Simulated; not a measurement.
# O4Ta4N4, PBE: a self-consistent calculation at fixed positions

Program: an electronic-structure code (development build), plane waves with its own PAW datasets. The cell matches entry 1534084 of the Crystallography Open Database, at 0.987 times its volume per atom.

## Input

Lengths are in Å, energies in eV and positions fractional. Keys for the starting density, mixing and convergence are left out.

```yaml
crystal:
  lattice:
    - [4.967637, 0.0, 0.0]
    - [0.0, 5.027368, 0.0]
    - [-0.881123, 0.0, 5.101156]
  atoms:
    - { symbol: O, position: [0.063, 0.328, 0.346] }
    - { symbol: O, position: [0.937, 0.828, 0.154] }
    - { symbol: O, position: [0.937, 0.672, 0.654] }
    - { symbol: O, position: [0.063, 0.172, 0.846] }
    - { symbol: Ta, position: [0.294, 0.046, 0.215] }
    - { symbol: Ta, position: [0.706, 0.546, 0.285] }
    - { symbol: Ta, position: [0.706, 0.954, 0.785] }
    - { symbol: Ta, position: [0.294, 0.454, 0.715] }
    - { symbol: "N", position: [0.442, 0.744, 0.481] }
    - { symbol: "N", position: [0.558, 0.244, 0.019] }
    - { symbol: "N", position: [0.558, 0.256, 0.519] }
    - { symbol: "N", position: [0.442, 0.756, 0.981] }
kpoints:
  mp_grid: { grid: [4, 4, 4], shift: [0.0, 0.0, 0.0] }
magnetization:
  spin_polarized: false
scf:
  occupations: { method: fermi_dirac }
  lower_state_search: "off"
hamiltonian:
  pseudopotentials: { kind: paw }
  xc: pbe
basis:
  ecutwfc: 420
```

## Result

- Free energy: -43547.5586 eV per cell, -3628.9632 eV per atom (its zero depends on the PAW datasets)
- Energy extrapolated to zero smearing: -43547.5586 eV per cell
- Valence electrons: 96
- k-points at the start of the run: 30
- Spin: not polarised

Electrons near each atom are the smooth valence density's integral over a sphere (radii in Å: O 0.95, Ta 1.40, N 1.02). The spheres may overlap, only waves up to 11 Å⁻¹ are summed, and the values aren't ionic charges.

| Atom | Electrons |
|---|---|
| O 1 | 5.81 |
| O 2 | 5.81 |
| O 3 | 5.81 |
| O 4 | 5.81 |
| Ta 5 | 11.70 |
| Ta 6 | 11.70 |
| Ta 7 | 11.70 |
| Ta 8 | 11.70 |
| N 9 | 5.16 |
| N 10 | 5.16 |
| N 11 | 5.16 |
| N 12 | 5.16 |

Long-wave Fourier components of the smooth valence density, as its integral over the cell times exp(-iG·r), in electrons:

| h k l | d, Å | Re | Im |
|---|---|---|---|
| 1 0 0 | 4.895 | -6.99 | 0.00 |
| 0 1 1 | 3.581 | 12.3 | 0.00 |
| 0 1 -1 | 3.581 | 12.3 | 0.00 |
| 1 1 0 | 3.507 | -9.30 | 0.00 |
| 1 -1 0 | 3.507 | 9.30 | 0.00 |
| 1 1 -1 | 3.070 | 23.5 | 0.00 |
| 1 -1 -1 | 3.070 | 23.5 | 0.00 |
| 1 1 1 | 2.738 | -15.9 | 0.00 |
| 1 -1 1 | 2.738 | -15.9 | 0.00 |
| 0 0 2 | 2.551 | -13.0 | 0.00 |
| 0 2 0 | 2.514 | -3.56 | 0.00 |
| 2 0 0 | 2.448 | 2.61 | 0.00 |
| 1 0 -2 | 2.438 | -9.10 | 0.00 |
| 0 1 2 | 2.275 | 7.18 | 0.00 |

This state isn't known to be the ground state.
